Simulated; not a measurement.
# Ge4La4, r2SCAN: a self-consistent calculation at fixed positions

Program: an electronic-structure code (development build), plane waves with its own PAW datasets. The cell matches entry 7222537 of the Crystallography Open Database, at 0.980 times its volume per atom.

## Input

Lengths are in Å, energies in eV and positions fractional. Keys for the starting density, mixing and convergence are left out.

```yaml
crystal:
  lattice:
    - [2.26448428, 6.83765971, 0.0]
    - [2.26448428, -6.83765971, 0.0]
    - [0.0, 0.0, -6.70056876]
  atoms:
    - { symbol: Ge, position: [0.40206, 0.59794, 0.44428] }
    - { symbol: Ge, position: [0.59794, 0.40206, 0.94428] }
    - { symbol: Ge, position: [0.59794, 0.40206, 0.55572] }
    - { symbol: Ge, position: [0.40206, 0.59794, 0.05572] }
    - { symbol: La, position: [0.04827, 0.95173, 0.25] }
    - { symbol: La, position: [0.95173, 0.04827, 0.75] }
    - { symbol: La, position: [0.22565, 0.77435, 0.75] }
    - { symbol: La, position: [0.77435, 0.22565, 0.25] }
kpoints:
  mp_grid: { grid: [4, 4, 3], shift: [0.0, 0.0, 0.0] }
magnetization:
  spin_polarized: false
scf:
  occupations: { method: fermi_dirac }
  lower_state_search: "off"
hamiltonian:
  pseudopotentials: { kind: paw }
  xc: r2scan
basis:
  ecutwfc: 500
```

## Result

- Free energy: -42277.8635 eV per cell, -5284.7329 eV per atom (its zero depends on the PAW datasets)
- Energy extrapolated to zero smearing: -42277.7762 eV per cell
- Valence electrons: 100
- k-points at the start of the run: 14
- Spin: not polarised

Electrons near each atom are the smooth valence density's integral over a sphere (radii in Å: Ge 1.40, La 1.40). The spheres may overlap, only waves up to 11 Å⁻¹ are summed, and the values aren't ionic charges.

| Atom | Electrons |
|---|---|
| Ge 1 | 13.05 |
| Ge 2 | 13.05 |
| Ge 3 | 13.05 |
| Ge 4 | 13.05 |
| La 5 | 8.29 |
| La 6 | 8.29 |
| La 7 | 8.27 |
| La 8 | 8.27 |

Long-wave Fourier components of the smooth valence density, as its integral over the cell times exp(-iG·r), in electrons:

| h k l | d, Å | Re | Im |
|---|---|---|---|
| 1 -1 0 | 6.838 | 14.9 | 0.00 |
| 1 -1 1 | 4.786 | 11.7 | 0.00 |
| 1 -1 -1 | 4.786 | -11.7 | 0.00 |
| 0 1 0 | 4.299 | -23.3 | 0.00 |
| 1 0 0 | 4.299 | -23.3 | 0.00 |
| 0 1 1 | 3.619 | 1.17 | 0.00 |
| 0 1 -1 | 3.619 | -1.17 | 0.00 |
| 1 0 1 | 3.619 | -1.17 | 0.00 |
| 1 0 -1 | 3.619 | 1.17 | 0.00 |
| 2 -2 0 | 3.419 | -21.3 | 0.00 |
| 0 0 2 | 3.350 | 13.0 | 0.00 |
| 1 -2 0 | 3.213 | 12.6 | 0.00 |
| 2 -1 0 | 3.213 | 12.6 | 0.00 |
| 2 -2 1 | 3.045 | -3.99 | 0.00 |

This state isn't known to be the ground state.
